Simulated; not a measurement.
# H4PtNa2, PBE: a self-consistent calculation at fixed positions

Program: an electronic-structure code (development build), plane waves with its own PAW datasets. The cell is strained, with displaced atoms. It was generated, and needn't be a real material.

## Input

Lengths are in Å, energies in eV and positions fractional. Keys for the starting density, mixing and convergence are left out.

```yaml
crystal:
  lattice:
    - [-2.710178, 2.548885, 3.527399]
    - [2.55232, -2.540339, 3.398436]
    - [2.874668, 2.704829, -3.520776]
  atoms:
    - { symbol: H, position: [0.200622, 0.220774, 0.425331] }
    - { symbol: H, position: [0.20585, 0.778839, 0.999307] }
    - { symbol: H, position: [0.775516, 0.782338, 0.565441] }
    - { symbol: H, position: [0.772148, 0.200633, 0.979718] }
    - { symbol: Pt, position: [0.996417, 0.005451, 0.986967] }
    - { symbol: Na, position: [0.777727, 0.25748, 0.528058] }
    - { symbol: Na, position: [0.237847, 0.752916, 0.49949] }
kpoints:
  mp_grid: { grid: [4, 4, 5], shift: [0.5, 0.0, 0.5] }
magnetization:
  spin_polarized: false
scf:
  occupations: { method: fermi_dirac }
  lower_state_search: "off"
hamiltonian:
  pseudopotentials: { kind: paw }
  xc: pbe
basis:
  ecutwfc: 420
```

## Result

- Free energy: -15561.6701 eV per cell, -2223.0957 eV per atom (its zero depends on the PAW datasets)
- Energy extrapolated to zero smearing: -15561.6701 eV per cell
- Valence electrons: 40
- k-points at the start of the run: 40
- Spin: not polarised

Electrons near each atom are the smooth valence density's integral over a sphere (radii in Å: H 0.66, Pt 1.40, Na 1.40). The spheres may overlap, only waves up to 11 Å⁻¹ are summed, and the values aren't ionic charges.

| Atom | Electrons |
|---|---|
| H 1 | 0.68 |
| H 2 | 0.74 |
| H 3 | 0.71 |
| H 4 | 0.78 |
| Pt 5 | 17.46 |
| Na 6 | 8.24 |
| Na 7 | 8.23 |

Long-wave Fourier components of the smooth valence density, as its integral over the cell times exp(-iG·r), in electrons:

| h k l | d, Å | Re | Im |
|---|---|---|---|
| 1 0 -1 | 4.362 | 14.4 | -0.84 |
| 1 0 0 | 4.190 | 16.4 | 0.27 |
| 0 1 0 | 4.174 | 14.3 | -0.44 |
| 0 1 -1 | 4.172 | 13.3 | -1.67 |
| 0 0 1 | 3.890 | -1.12 | 2.43 |
| 1 -1 0 | 3.657 | -1.43 | 1.09 |
| 1 1 -1 | 3.460 | 1.29 | -1.08 |
| 1 -1 -1 | 2.708 | 20.1 | 0.66 |
| 1 1 -2 | 2.624 | 21.8 | -0.50 |
| 1 -1 1 | 2.623 | 19.3 | -0.16 |
| 2 0 -1 | 2.557 | 21.4 | -0.39 |
| 1 1 0 | 2.549 | 21.4 | -1.00 |
| 0 2 -1 | 2.472 | 20.8 | -1.16 |
| 1 0 -2 | 2.355 | 7.09 | -1.28 |

This state isn't known to be the ground state.
